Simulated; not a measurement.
# Ca2In4P3, PBE: a self-consistent calculation at fixed positions

Program: an electronic-structure code (development build), plane waves with its own PAW datasets. The cell is a crystal's, with a point defect. It was generated, and needn't be a real material.

## Input

Lengths are in Å, energies in eV and positions fractional. Keys for the starting density, mixing and convergence are left out.

```yaml
crystal:
  lattice:
    - [2.015074, 3.363949, 0.113013]
    - [-1.990889, 3.349986, 0.020995]
    - [0.398271, 0.33487, 16.497062]
  atoms:
    - { symbol: Ca, position: [0.990516, 0.009623, 0.500244] }
    - { symbol: Ca, position: [0.998987, 0.009803, 0.005154] }
    - { symbol: In, position: [0.655722, 0.667348, 0.327881] }
    - { symbol: In, position: [0.328609, 0.348522, 0.830168] }
    - { symbol: In, position: [0.662444, 0.678497, 0.173966] }
    - { symbol: In, position: [0.330793, 0.315457, 0.673081] }
    - { symbol: P, position: [0.362079, 0.311735, 0.392444] }
    - { symbol: P, position: [0.659313, 0.660468, 0.893488] }
    - { symbol: P, position: [0.674227, 0.660068, 0.607183] }
kpoints:
  mp_grid: { grid: [5, 5, 2], shift: [0.0, 0.5, 0.5] }
magnetization:
  spin_polarized: false
scf:
  occupations: { method: fermi_dirac, width: 0.0195 }
  lower_state_search: "off"
hamiltonian:
  pseudopotentials: { kind: paw }
  xc: pbe
total_charge: -1
basis:
  ecutwfc: 420
```

## Result

- Free energy: -28285.9995 eV per cell, -3142.8888 eV per atom (its zero depends on the PAW datasets)
- Energy extrapolated to zero smearing: -28285.9976 eV per cell
- Valence electrons: 88
- k-points at the start of the run: 25
- Spin: not polarised

Electrons near each atom are the smooth valence density's integral over a sphere (radii in Å: Ca 1.40, In 1.40, P 1.39). The spheres may overlap, only waves up to 11 Å⁻¹ are summed, and the values aren't ionic charges.

| Atom | Electrons |
|---|---|
| Ca 1 | 8.60 |
| Ca 2 | 8.47 |
| In 3 | 11.80 |
| In 4 | 11.76 |
| In 5 | 11.49 |
| In 6 | 11.74 |
| P 7 | 4.80 |
| P 8 | 4.77 |
| P 9 | 4.76 |

Long-wave Fourier components of the smooth valence density, as its integral over the cell times exp(-iG·r), in electrons:

| h k l | d, Å | Re | Im |
|---|---|---|---|
| 0 0 1 | 16.474 | -3.66 | 2.53 |
| 0 0 2 | 8.237 | -5.72 | 4.01 |
| 0 0 3 | 5.491 | 1.44 | 3.24 |
| 0 0 4 | 4.118 | -8.20 | 0.85 |
| 1 0 0 | 3.446 | -8.77 | 2.17 |
| 0 1 0 | 3.429 | -7.23 | 1.38 |
| 1 0 1 | 3.415 | 23.0 | 1.12 |
| 0 1 -1 | 3.370 | -21.7 | 3.58 |
| 1 1 0 | 3.355 | -7.90 | -2.76 |
| 0 1 1 | 3.344 | 21.9 | 0.54 |
| 1 0 -1 | 3.333 | -20.4 | 0.61 |
| 1 1 1 | 3.313 | -20.0 | -2.51 |
| 0 0 5 | 3.295 | 1.53 | -1.82 |
| 1 1 -1 | 3.262 | 22.1 | 0.05 |

This state isn't known to be the ground state.
